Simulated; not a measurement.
# PdCo, r2SCAN: a self-consistent calculation at fixed positions

Program: an electronic-structure code (development build), plane waves with its own PAW datasets. The cell is a known structure type with other elements put in, then strained and with its atoms displaced. It was generated, and needn't be a real material.

## Input

Lengths are in Å, energies in eV and positions fractional. Keys for the starting density, mixing and convergence are left out.

```yaml
crystal:
  lattice:
    - [2.730102, 0.021662, -0.001444]
    - [0.021662, 2.759107, -0.063328]
    - [-0.001977, -0.086697, 3.568625]
  atoms:
    - { symbol: Pd, position: [0.531005, 0.526125, 0.466329] }
    - { symbol: Co, position: [0.06449, 0.049118, 0.027069] }
kpoints:
  mp_grid: { grid: [7, 6, 5], shift: [0.0, 0.5, 0.5] }
magnetization:
  spin_polarized: false
scf:
  occupations: { method: cold, width: 0.1554 }
  lower_state_search: "off"
hamiltonian:
  pseudopotentials: { kind: paw }
  xc: r2scan
basis:
  ecutwfc: 500
```

## Result

- Free energy: -12116.0280 eV per cell, -6058.0140 eV per atom (its zero depends on the PAW datasets)
- Energy extrapolated to zero smearing: -12116.0262 eV per cell
- Valence electrons: 35
- k-points at the start of the run: 105
- Spin: not polarised

Electrons near each atom are the smooth valence density's integral over a sphere (radii in Å: Pd 1.40, Co 1.39). The spheres may overlap, only waves up to 11 Å⁻¹ are summed, and the values aren't ionic charges.

| Atom | Electrons |
|---|---|
| Pd 1 | 17.51 |
| Co 2 | 16.69 |

Long-wave Fourier components of the smooth valence density, as its integral over the cell times exp(-iG·r), in electrons:

| h k l | d, Å | Re | Im |
|---|---|---|---|
| 0 0 1 | 3.566 | 0.60 | -5.07 |
| 0 1 0 | 2.756 | 0.76 | -1.89 |
| 1 0 0 | 2.730 | 0.45 | -2.64 |
| 0 1 -1 | 2.232 | 18.3 | -4.59 |
| 1 0 -1 | 2.168 | 17.5 | -5.64 |
| 1 0 1 | 2.167 | 16.8 | -5.41 |
| 0 1 1 | 2.133 | 17.0 | -4.26 |
| 1 1 0 | 1.955 | 13.8 | -8.66 |
| 1 -1 0 | 1.925 | 16.2 | -1.11 |
| 0 0 2 | 1.783 | 13.7 | -0.37 |
| 1 1 -1 | 1.739 | 2.30 | -1.22 |
| 1 -1 1 | 1.717 | 2.42 | -3.20 |
| 1 1 1 | 1.690 | -0.27 | -5.49 |
| 1 -1 -1 | 1.671 | 2.82 | 1.87 |

This state isn't known to be the ground state.
